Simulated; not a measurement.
# HoBa7F16, PBE: a self-consistent calculation at fixed positions

Program: an electronic-structure code (development build), plane waves with its own PAW datasets. The cell is a crystal's, with a point defect. It was generated, and needn't be a real material.

## Input

Lengths are in Å, energies in eV and positions fractional. Keys for the starting density, mixing and convergence are left out.

```yaml
crystal:
  lattice:
    - [0.0, 6.24683262, 6.24683262]
    - [6.24683262, 0.0, 6.24683262]
    - [6.24683262, 6.24683262, 0.0]
  atoms:
    - { symbol: Ho, position: [0.0, 0.0, 0.0], spin: 4.0 }
    - { symbol: Ba, position: [0.0, 0.0, 0.5] }
    - { symbol: Ba, position: [0.0, 0.5, 0.0] }
    - { symbol: Ba, position: [0.0, 0.5, 0.5] }
    - { symbol: Ba, position: [0.5, 0.0, 0.0] }
    - { symbol: Ba, position: [0.5, 0.0, 0.5] }
    - { symbol: Ba, position: [0.5, 0.5, 0.0] }
    - { symbol: Ba, position: [0.5, 0.5, 0.5] }
    - { symbol: F, position: [0.129287335, 0.129287335, 0.129287335] }
    - { symbol: F, position: [0.129287335, 0.129287335, 0.612137994] }
    - { symbol: F, position: [0.129287335, 0.612137994, 0.129287335] }
    - { symbol: F, position: [0.125, 0.625, 0.625] }
    - { symbol: F, position: [0.612137994, 0.129287335, 0.129287335] }
    - { symbol: F, position: [0.625, 0.125, 0.625] }
    - { symbol: F, position: [0.625, 0.625, 0.125] }
    - { symbol: F, position: [0.625, 0.625, 0.625] }
    - { symbol: F, position: [0.375, 0.375, 0.375] }
    - { symbol: F, position: [0.375, 0.375, 0.875] }
    - { symbol: F, position: [0.375, 0.875, 0.375] }
    - { symbol: F, position: [0.387862006, 0.870712665, 0.870712665] }
    - { symbol: F, position: [0.875, 0.375, 0.375] }
    - { symbol: F, position: [0.870712665, 0.387862006, 0.870712665] }
    - { symbol: F, position: [0.870712665, 0.870712665, 0.387862006] }
    - { symbol: F, position: [0.870712665, 0.870712665, 0.870712665] }
kpoints:
  mp_grid: { grid: [3, 3, 3], shift: [0.0, 0.0, 0.0] }
magnetization:
  spin_polarized: true
scf:
  occupations: { method: fermi_dirac, width: 0.0227 }
hamiltonian:
  pseudopotentials: { kind: paw }
  xc: pbe
basis:
  ecutwfc: 420
total_charge: 1
```

## Result

- Free energy: -65952.5675 eV per cell, -2748.0236 eV per atom (its zero depends on the PAW datasets)
- Energy extrapolated to zero smearing: -65952.5556 eV per cell
- Valence electrons: 202
- k-points at the start of the run: 14 (the crystal's symmetry wasn't imposed)
- Spin: collinear

Electrons near each atom are the smooth valence density's integral over a sphere (radii in Å: Ho 1.40, Ba 1.40, F 0.96). The spheres may overlap, only waves up to 11 Å⁻¹ are summed, and the values aren't ionic charges. The spin moments are the program's own, from other spheres that don't overlap.

| Atom | Electrons | Spin moment, μB |
|---|---|---|
| Ho 1 | 18.29 | 3.75 |
| Ba 2 | 7.34 | 0.00 |
| Ba 3 | 7.34 | 0.00 |
| Ba 4 | 7.34 | 0.00 |
| Ba 5 | 7.34 | 0.00 |
| Ba 6 | 7.34 | 0.00 |
| Ba 7 | 7.34 | 0.00 |
| Ba 8 | 7.33 | 0.00 |
| F 9 | 6.67 | 0.01 |
| F 10 | 6.67 | 0.01 |
| F 11 | 6.67 | 0.01 |
| F 12 | 6.69 | 0.00 |
| F 13 | 6.67 | 0.01 |
| F 14 | 6.69 | 0.00 |
| F 15 | 6.69 | 0.00 |
| F 16 | 6.69 | 0.00 |
| F 17 | 6.69 | 0.00 |
| F 18 | 6.69 | 0.00 |
| F 19 | 6.69 | 0.00 |
| F 20 | 6.67 | 0.01 |
| F 21 | 6.69 | 0.00 |
| F 22 | 6.67 | 0.01 |
| F 23 | 6.67 | 0.01 |
| F 24 | 6.67 | 0.01 |

Long-wave Fourier components of the smooth valence density, as its integral over the cell times exp(-iG·r), in electrons:

| h k l | d, Å | Re | Im |
|---|---|---|---|
| 0 0 1 | 7.213 | 9.00 | 0.00 |
| 0 1 0 | 7.213 | 9.00 | 0.00 |
| 1 0 0 | 7.213 | 9.00 | 0.00 |
| 1 1 1 | 7.213 | 9.00 | 0.00 |
| 0 1 1 | 6.247 | 7.67 | 0.00 |
| 1 0 1 | 6.247 | 7.67 | 0.00 |
| 1 1 0 | 6.247 | 7.67 | 0.00 |
| 0 1 -1 | 4.417 | 10.5 | 0.00 |
| 1 0 -1 | 4.417 | 10.5 | 0.00 |
| 1 1 2 | 4.417 | 10.5 | 0.00 |
| 1 2 1 | 4.417 | 10.5 | 0.00 |
| 1 -1 0 | 4.417 | 10.5 | 0.00 |
| 2 1 1 | 4.417 | 10.5 | 0.00 |
| 0 1 2 | 3.767 | 10.0 | 0.00 |

This state isn't known to be the ground state. An open f shell has many self-consistent states, and a run often ends in a higher one.
